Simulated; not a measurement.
# Cs4P6, revPBE: a self-consistent calculation at fixed positions

Program: an electronic-structure code (development build), plane waves with its own PAW datasets. The cell is disordered. It was generated, and needn't be a real material.

## Input

Lengths are in Å, energies in eV and positions fractional. Keys for the starting density, mixing and convergence are left out.

```yaml
crystal:
  lattice:
    - [7.790751, 0.793056, -0.305051]
    - [0.249292, 7.177694, -0.395486]
    - [-0.077741, 0.560835, 6.612135]
  atoms:
    - { symbol: Cs, position: [0.454236, 0.615377, 0.114596] }
    - { symbol: Cs, position: [0.486596, 0.118941, 0.797609] }
    - { symbol: P, position: [0.674604, 0.43841, 0.540555] }
    - { symbol: P, position: [0.066788, 0.66246, 0.315876] }
    - { symbol: P, position: [0.657519, 0.894403, 0.40599] }
    - { symbol: P, position: [0.196213, 0.482834, 0.651863] }
    - { symbol: P, position: [0.430787, 0.688962, 0.612773] }
    - { symbol: P, position: [0.878634, 0.55049, 0.03872] }
    - { symbol: Cs, position: [0.156642, 0.197359, 0.271282] }
    - { symbol: Cs, position: [0.003129, 0.902883, 0.766117] }
kpoints:
  mp_grid: { grid: [3, 3, 3], shift: [0.5, 0.0, 0.5] }
magnetization:
  spin_polarized: false
scf:
  occupations: { method: fermi_dirac }
  lower_state_search: "off"
hamiltonian:
  pseudopotentials: { kind: paw }
  xc: revpbe
basis:
  ecutwfc: 420
```

## Result

- Free energy: -27254.9625 eV per cell, -2725.4963 eV per atom (its zero depends on the PAW datasets)
- Energy extrapolated to zero smearing: -27254.8165 eV per cell
- Valence electrons: 66
- k-points at the start of the run: 14
- Spin: not polarised

Electrons near each atom are the smooth valence density's integral over a sphere (radii in Å: Cs 1.40, P 1.39). The spheres may overlap, only waves up to 11 Å⁻¹ are summed, and the values aren't ionic charges.

| Atom | Electrons |
|---|---|
| Cs 1 | 6.74 |
| Cs 2 | 6.72 |
| P 3 | 4.00 |
| P 4 | 4.10 |
| P 5 | 3.98 |
| P 6 | 4.17 |
| P 7 | 4.19 |
| P 8 | 4.04 |
| Cs 9 | 6.72 |
| Cs 10 | 6.72 |

Long-wave Fourier components of the smooth valence density, as its integral over the cell times exp(-iG·r), in electrons:

| h k l | d, Å | Re | Im |
|---|---|---|---|
| 1 0 0 | 7.754 | -2.73 | -6.02 |
| 0 1 0 | 7.120 | -4.74 | 6.81 |
| 0 0 1 | 6.626 | -3.61 | 2.05 |
| 1 1 0 | 5.650 | -1.46 | 1.48 |
| 1 0 -1 | 5.157 | 1.92 | 3.06 |
| 0 1 1 | 4.938 | -0.25 | 6.06 |
| 1 0 1 | 4.926 | -1.03 | -3.32 |
| 1 -1 0 | 4.915 | 4.33 | 0.64 |
| 0 1 -1 | 4.768 | -0.92 | -5.89 |
| 1 1 -1 | 4.312 | 8.49 | -5.35 |
| 1 1 1 | 4.287 | -8.72 | 2.50 |
| 1 -1 -1 | 4.053 | -5.69 | 0.03 |
| 2 0 0 | 3.877 | 9.85 | -4.78 |
| 1 -1 1 | 3.850 | 6.00 | -6.70 |

This state isn't known to be the ground state.
